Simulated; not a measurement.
# O8Cd4Ge2Hg, PBE: a self-consistent calculation at fixed positions

Program: an electronic-structure code (development build), plane waves with its own PAW datasets. The cell is a crystal's, with a point defect. It was generated, and needn't be a real material.

## Input

Lengths are in Å, energies in eV and positions fractional. Keys for the starting density, mixing and convergence are left out.

```yaml
crystal:
  lattice:
    - [5.73331, 0.067045, -0.005852]
    - [0.119536, 9.608672, 0.219801]
    - [-0.003369, 0.070977, 3.189586]
  atoms:
    - { symbol: O, position: [0.36024, 0.306726, 0.008133] }
    - { symbol: O, position: [0.628458, 0.691749, 0.978731] }
    - { symbol: O, position: [0.864155, 0.188661, 0.002399] }
    - { symbol: O, position: [0.128171, 0.808411, 0.002435] }
    - { symbol: Cd, position: [0.059285, 0.31731, 0.473902] }
    - { symbol: Cd, position: [0.946753, 0.685122, 0.488921] }
    - { symbol: Cd, position: [0.557779, 0.184754, 0.499376] }
    - { symbol: Cd, position: [0.445369, 0.82201, 0.493727] }
    - { symbol: Ge, position: [0.003925, 0.002205, 0.999181] }
    - { symbol: Ge, position: [0.504533, 0.497657, 0.981197] }
    - { symbol: O, position: [0.202834, 0.055449, 0.522794] }
    - { symbol: O, position: [0.795397, 0.951229, 0.506346] }
    - { symbol: O, position: [0.704364, 0.445595, 0.510115] }
    - { symbol: O, position: [0.294761, 0.549638, 0.480129] }
    - { symbol: Hg, position: [0.904191, 0.484332, 0.043826] }
kpoints:
  mp_grid: { grid: [3, 2, 6], shift: [0.0, 0.0, 0.5] }
magnetization:
  spin_polarized: false
scf:
  occupations: { method: fermi_dirac, width: 0.0177 }
  lower_state_search: "off"
hamiltonian:
  pseudopotentials: { kind: paw }
  xc: pbe
total_charge: 1
basis:
  ecutwfc: 420
```

## Result

- Free energy: -59962.9041 eV per cell, -3997.5269 eV per atom (its zero depends on the PAW datasets)
- Energy extrapolated to zero smearing: -59962.9025 eV per cell
- Valence electrons: 175
- k-points at the start of the run: 18
- Spin: not polarised

Electrons near each atom are the smooth valence density's integral over a sphere (radii in Å: O 0.95, Cd 1.40, Ge 1.40, Hg 1.40). The spheres may overlap, only waves up to 11 Å⁻¹ are summed, and the values aren't ionic charges.

| Atom | Electrons |
|---|---|
| O 1 | 5.62 |
| O 2 | 5.62 |
| O 3 | 5.63 |
| O 4 | 5.62 |
| Cd 5 | 19.08 |
| Cd 6 | 18.90 |
| Cd 7 | 18.61 |
| Cd 8 | 18.58 |
| Ge 9 | 13.45 |
| Ge 10 | 13.66 |
| O 11 | 5.61 |
| O 12 | 5.59 |
| O 13 | 5.88 |
| O 14 | 5.61 |
| Hg 15 | 19.54 |

Long-wave Fourier components of the smooth valence density, as its integral over the cell times exp(-iG·r), in electrons:

| h k l | d, Å | Re | Im |
|---|---|---|---|
| 0 1 0 | 9.599 | -18.0 | -2.82 |
| 1 0 0 | 5.732 | 14.4 | 9.36 |
| 1 1 0 | 4.975 | -4.38 | -10.2 |
| 1 -1 0 | 4.870 | -5.71 | -8.27 |
| 0 2 0 | 4.800 | -4.14 | 4.11 |
| 1 2 0 | 3.725 | 23.7 | 9.10 |
| 1 -2 0 | 3.637 | -1.33 | 6.84 |
| 0 3 0 | 3.200 | -13.1 | -4.18 |
| 0 0 1 | 3.187 | -23.6 | -5.38 |
| 0 1 1 | 3.066 | -13.9 | 3.09 |
| 0 1 -1 | 2.985 | -10.8 | -5.30 |
| 2 0 0 | 2.866 | 46.1 | 8.86 |
| 1 3 0 | 2.823 | 50.0 | -12.1 |
| 1 0 -1 | 2.789 | 9.42 | 12.4 |

This state isn't known to be the ground state.
